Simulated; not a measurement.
# Si2MnOs, r2SCAN: a self-consistent calculation at fixed positions

Program: an electronic-structure code (development build), plane waves with its own PAW datasets. The cell is a known structure type with other elements put in, then strained and with its atoms displaced. It was generated, and needn't be a real material.

## Input

Lengths are in Å, energies in eV and positions fractional. Keys for the starting density, mixing and convergence are left out.

```yaml
crystal:
  lattice:
    - [0.015666, 2.900787, 2.807553]
    - [2.824355, 0.024349, 2.79887]
    - [2.86898, 2.93673, -0.020276]
  atoms:
    - { symbol: Si, position: [0.253389, 0.273267, 0.235703] }
    - { symbol: Si, position: [0.719313, 0.730917, 0.768499] }
    - { symbol: Mn, position: [0.474523, 0.51549, 0.50278] }
    - { symbol: Os, position: [0.031401, 0.990717, 0.988482] }
kpoints:
  mp_grid: { grid: [6, 6, 5], shift: [0.0, 0.0, 0.0] }
magnetization:
  spin_polarized: false
scf:
  occupations: { method: gaussian, width: 0.0896 }
  lower_state_search: "off"
hamiltonian:
  pseudopotentials: { kind: paw }
  xc: r2scan
basis:
  ecutwfc: 500
```

## Result

- Free energy: -16580.2462 eV per cell, -4145.0616 eV per atom (its zero depends on the PAW datasets)
- Energy extrapolated to zero smearing: -16580.2423 eV per cell
- Valence electrons: 39
- k-points at the start of the run: 92
- Spin: not polarised

Electrons near each atom are the smooth valence density's integral over a sphere (radii in Å: Si 1.40, Mn 1.40, Os 1.40). The spheres may overlap, only waves up to 11 Å⁻¹ are summed, and the values aren't ionic charges.

| Atom | Electrons |
|---|---|
| Si 1 | 4.20 |
| Si 2 | 4.27 |
| Mn 3 | 15.29 |
| Os 4 | 15.56 |

Long-wave Fourier components of the smooth valence density, as its integral over the cell times exp(-iG·r), in electrons:

| h k l | d, Å | Re | Im |
|---|---|---|---|
| 0 0 1 | 3.332 | -0.77 | 0.94 |
| 1 1 1 | 3.300 | -0.69 | -1.17 |
| 1 0 0 | 3.277 | -1.45 | -3.80 |
| 0 1 0 | 3.264 | -1.44 | 1.69 |
| 1 0 1 | 2.906 | 17.0 | 0.18 |
| 0 1 1 | 2.838 | 16.8 | 0.03 |
| 1 1 0 | 2.813 | 16.8 | -0.71 |
| 1 1 2 | 2.052 | 13.1 | 0.25 |
| 0 1 -1 | 2.025 | 12.8 | -0.67 |
| 2 1 1 | 2.017 | 12.4 | 0.21 |
| 1 -1 0 | 2.010 | 12.2 | 0.63 |
| 1 0 -1 | 2.008 | 12.3 | -0.02 |
| 1 2 1 | 1.988 | 12.4 | -0.42 |
| 1 0 2 | 1.757 | -2.50 | -1.05 |

This state isn't known to be the ground state.
